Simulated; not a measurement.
# Au4Ge4Mg2, PBE: a self-consistent calculation at fixed positions

Program: an electronic-structure code (development build), plane waves with its own PAW datasets. The cell is a known structure type with other elements put in, then strained and with its atoms displaced. It was generated, and needn't be a real material.

## Input

Lengths are in Å, energies in eV and positions fractional. Keys for the starting density, mixing and convergence are left out.

```yaml
crystal:
  lattice:
    - [6.647375, 0.145405, 0.040141]
    - [0.145405, 6.908785, 0.013378]
    - [0.023642, 0.00788, 4.102768]
  atoms:
    - { symbol: Au, position: [0.167771, 0.668586, 0.411859] }
    - { symbol: Au, position: [0.325871, 0.210307, 0.499123] }
    - { symbol: Au, position: [0.8436, 0.318878, 0.481528] }
    - { symbol: Au, position: [0.666292, 0.820066, 0.488675] }
    - { symbol: Ge, position: [0.405813, 0.858708, 0.983236] }
    - { symbol: Ge, position: [0.103931, 0.367566, 0.018432] }
    - { symbol: Ge, position: [0.61235, 0.12848, 0.977346] }
    - { symbol: Ge, position: [0.871526, 0.597988, 0.050177] }
    - { symbol: Mg, position: [0.027152, 0.969971, 0.015113] }
    - { symbol: Mg, position: [0.501227, 0.457038, 0.955816] }
kpoints:
  mp_grid: { grid: [3, 3, 5], shift: [0.5, 0.0, 0.5] }
magnetization:
  spin_polarized: false
scf:
  occupations: { method: gaussian, width: 0.2132 }
  lower_state_search: "off"
hamiltonian:
  pseudopotentials: { kind: paw }
  xc: pbe
basis:
  ecutwfc: 420
```

## Result

- Free energy: -73622.8999 eV per cell, -7362.2900 eV per atom (its zero depends on the PAW datasets)
- Energy extrapolated to zero smearing: -73622.8599 eV per cell
- Valence electrons: 152
- k-points at the start of the run: 23
- Spin: not polarised

Electrons near each atom are the smooth valence density's integral over a sphere (radii in Å: Au 1.40, Ge 1.40, Mg 1.40). The spheres may overlap, only waves up to 11 Å⁻¹ are summed, and the values aren't ionic charges.

| Atom | Electrons |
|---|---|
| Au 1 | 17.86 |
| Au 2 | 17.81 |
| Au 3 | 17.86 |
| Au 4 | 17.81 |
| Ge 5 | 13.00 |
| Ge 6 | 13.27 |
| Ge 7 | 13.02 |
| Ge 8 | 13.25 |
| Mg 9 | 8.90 |
| Mg 10 | 9.07 |

Long-wave Fourier components of the smooth valence density, as its integral over the cell times exp(-iG·r), in electrons:

| h k l | d, Å | Re | Im |
|---|---|---|---|
| 0 1 0 | 6.904 | -6.03 | -3.84 |
| 1 0 0 | 6.643 | 0.00 | 0.12 |
| 1 1 0 | 4.893 | -23.1 | 0.25 |
| 1 -1 0 | 4.687 | -20.2 | 1.78 |
| 0 0 1 | 4.103 | 3.98 | -11.0 |
| 0 1 1 | 3.532 | 8.47 | 7.23 |
| 0 1 -1 | 3.522 | -6.27 | -5.02 |
| 1 0 1 | 3.509 | -4.30 | -12.1 |
| 1 0 -1 | 3.472 | 1.49 | 11.5 |
| 0 2 0 | 3.452 | -21.9 | 9.61 |
| 2 0 0 | 3.321 | -3.15 | -2.74 |
| 1 1 1 | 3.161 | 8.38 | 0.12 |
| 1 1 -1 | 3.127 | 3.16 | -3.90 |
| 1 2 0 | 3.118 | 0.31 | 2.15 |

This state isn't known to be the ground state.
